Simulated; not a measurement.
# As4KGaO6, PBE: a self-consistent calculation at fixed positions

Program: an electronic-structure code (development build), plane waves with its own PAW datasets. The cell is a known structure type with other elements put in, then strained and with its atoms displaced. It was generated, and needn't be a real material.

## Input

Lengths are in Å, energies in eV and positions fractional. Keys for the starting density, mixing and convergence are left out.

```yaml
crystal:
  lattice:
    - [5.137999, 0.021953, -0.013946]
    - [-2.549988, 4.421772, 0.007222]
    - [-0.023613, 0.000487, 8.66389]
  atoms:
    - { symbol: As, position: [0.333989, 0.67266, 0.291272] }
    - { symbol: As, position: [0.678763, 0.327892, 0.292846] }
    - { symbol: As, position: [0.334266, 0.66359, 0.707309] }
    - { symbol: As, position: [0.662631, 0.336237, 0.706665] }
    - { symbol: K, position: [0.997156, 0.996905, 0.998242] }
    - { symbol: Ga, position: [0.997423, 0.993955, 0.5025] }
    - { symbol: O, position: [0.494056, 0.503354, 0.186161] }
    - { symbol: O, position: [0.999884, 0.489531, 0.183033] }
    - { symbol: O, position: [0.497576, 0.015698, 0.18385] }
    - { symbol: O, position: [0.500144, 0.508067, 0.812546] }
    - { symbol: O, position: [0.484415, 0.000229, 0.813725] }
    - { symbol: O, position: [0.003664, 0.503165, 0.804876] }
kpoints:
  mp_grid: { grid: [4, 4, 2], shift: [0.0, 0.5, 0.5] }
magnetization:
  spin_polarized: false
scf:
  occupations: { method: fermi_dirac }
  lower_state_search: "off"
hamiltonian:
  pseudopotentials: { kind: paw }
  xc: pbe
basis:
  ecutwfc: 420
```

## Result

- Free energy: -28145.5194 eV per cell, -2345.4599 eV per atom (its zero depends on the PAW datasets)
- Energy extrapolated to zero smearing: -28145.4380 eV per cell
- Valence electrons: 118
- k-points at the start of the run: 16
- Spin: not polarised

Electrons near each atom are the smooth valence density's integral over a sphere (radii in Å: As 1.40, K 1.40, Ga 1.40, O 0.95). The spheres may overlap, only waves up to 11 Å⁻¹ are summed, and the values aren't ionic charges.

| Atom | Electrons |
|---|---|
| As 1 | 15.49 |
| As 2 | 15.62 |
| As 3 | 15.87 |
| As 4 | 15.54 |
| K 5 | 7.81 |
| Ga 6 | 11.60 |
| O 7 | 5.84 |
| O 8 | 5.89 |
| O 9 | 5.91 |
| O 10 | 5.93 |
| O 11 | 5.87 |
| O 12 | 5.93 |

Long-wave Fourier components of the smooth valence density, as its integral over the cell times exp(-iG·r), in electrons:

| h k l | d, Å | Re | Im |
|---|---|---|---|
| 0 0 1 | 8.664 | -5.60 | 0.44 |
| 1 0 0 | 4.462 | -16.9 | -0.29 |
| 0 1 0 | 4.433 | -17.0 | 0.16 |
| 1 -1 0 | 4.429 | -18.0 | -0.02 |
| 0 0 2 | 4.332 | -45.2 | -1.20 |
| 1 0 -1 | 3.974 | -3.00 | 0.01 |
| 1 0 1 | 3.959 | -1.31 | -1.26 |
| 1 -1 -1 | 3.951 | -2.40 | -1.90 |
| 0 1 1 | 3.946 | -2.62 | -1.20 |
| 0 1 -1 | 3.946 | -0.68 | 0.56 |
| 1 -1 1 | 3.936 | -0.71 | 2.21 |
| 1 0 -2 | 3.115 | 37.6 | 0.59 |
| 1 -1 -2 | 3.104 | 38.5 | 0.02 |
| 1 0 2 | 3.101 | 37.2 | 0.79 |

This state isn't known to be the ground state.
